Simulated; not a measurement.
# Pt4Zr4Ge4, r2SCAN: a self-consistent calculation at fixed positions

Program: an electronic-structure code (development build), plane waves with its own PAW datasets. The cell is strained, with displaced atoms. It was generated, and needn't be a real material.

## Input

Lengths are in Å, energies in eV and positions fractional. Keys for the starting density, mixing and convergence are left out.

```yaml
crystal:
  lattice:
    - [6.470503, -0.056456, -0.09764]
    - [-0.033707, 3.921802, -0.067177]
    - [-0.112403, -0.129528, 7.490038]
  atoms:
    - { symbol: Pt, position: [0.119953, 0.278164, 0.037439] }
    - { symbol: Pt, position: [0.39047, 0.696195, 0.560663] }
    - { symbol: Pt, position: [0.625794, 0.253627, 0.491216] }
    - { symbol: Pt, position: [0.845491, 0.667137, 0.934976] }
    - { symbol: Zr, position: [0.006154, 0.257325, 0.656654] }
    - { symbol: Zr, position: [0.449247, 0.765036, 0.166877] }
    - { symbol: Zr, position: [0.556934, 0.275089, 0.825811] }
    - { symbol: Zr, position: [0.98254, 0.804711, 0.323911] }
    - { symbol: Ge, position: [0.237776, 0.267365, 0.340008] }
    - { symbol: Ge, position: [0.264923, 0.740169, 0.844695] }
    - { symbol: Ge, position: [0.782861, 0.28613, 0.119054] }
    - { symbol: Ge, position: [0.762776, 0.655825, 0.628363] }
kpoints:
  mp_grid: { grid: [3, 5, 3], shift: [0.5, 0.0, 0.0] }
magnetization:
  spin_polarized: false
scf:
  occupations: { method: fermi_dirac }
  lower_state_search: "off"
hamiltonian:
  pseudopotentials: { kind: paw }
  xc: r2scan
basis:
  ecutwfc: 500
```

## Result

- Free energy: -84141.2857 eV per cell, -7011.7738 eV per atom (its zero depends on the PAW datasets)
- Energy extrapolated to zero smearing: -84141.2349 eV per cell
- Valence electrons: 176
- k-points at the start of the run: 23
- Spin: not polarised

Electrons near each atom are the smooth valence density's integral over a sphere (radii in Å: Pt 1.40, Zr 1.40, Ge 1.40). The spheres may overlap, only waves up to 11 Å⁻¹ are summed, and the values aren't ionic charges.

| Atom | Electrons |
|---|---|
| Pt 1 | 17.50 |
| Pt 2 | 17.56 |
| Pt 3 | 17.79 |
| Pt 4 | 17.74 |
| Zr 5 | 10.39 |
| Zr 6 | 10.07 |
| Zr 7 | 10.49 |
| Zr 8 | 10.23 |
| Ge 9 | 13.72 |
| Ge 10 | 13.63 |
| Ge 11 | 14.09 |
| Ge 12 | 14.77 |

Long-wave Fourier components of the smooth valence density, as the integral over the cell of the density times exp(-iG·r), in electrons:

| h k l | d, Å | Re | Im |
|---|---|---|---|
| 0 0 1 | 7.484 | -0.24 | 7.85 |
| 1 0 0 | 6.468 | 1.57 | 4.32 |
| 1 0 -1 | 4.969 | 30.1 | 5.62 |
| 1 0 1 | 4.821 | 13.9 | -6.71 |
| 0 1 0 | 3.920 | -22.5 | -4.30 |
| 0 0 2 | 3.742 | 19.0 | -7.01 |
| 0 1 -1 | 3.523 | 17.0 | 8.44 |
| 0 1 1 | 3.424 | -21.2 | -10.8 |
| 1 -1 0 | 3.379 | -4.24 | -1.09 |
| 1 1 0 | 3.325 | 3.65 | -14.4 |
| 1 0 -2 | 3.283 | -19.8 | 7.39 |
| 2 0 0 | 3.234 | -17.9 | 5.54 |
| 1 0 2 | 3.197 | 15.3 | 12.8 |
| 1 -1 1 | 3.096 | 2.14 | -4.61 |

This state isn't known to be the ground state.
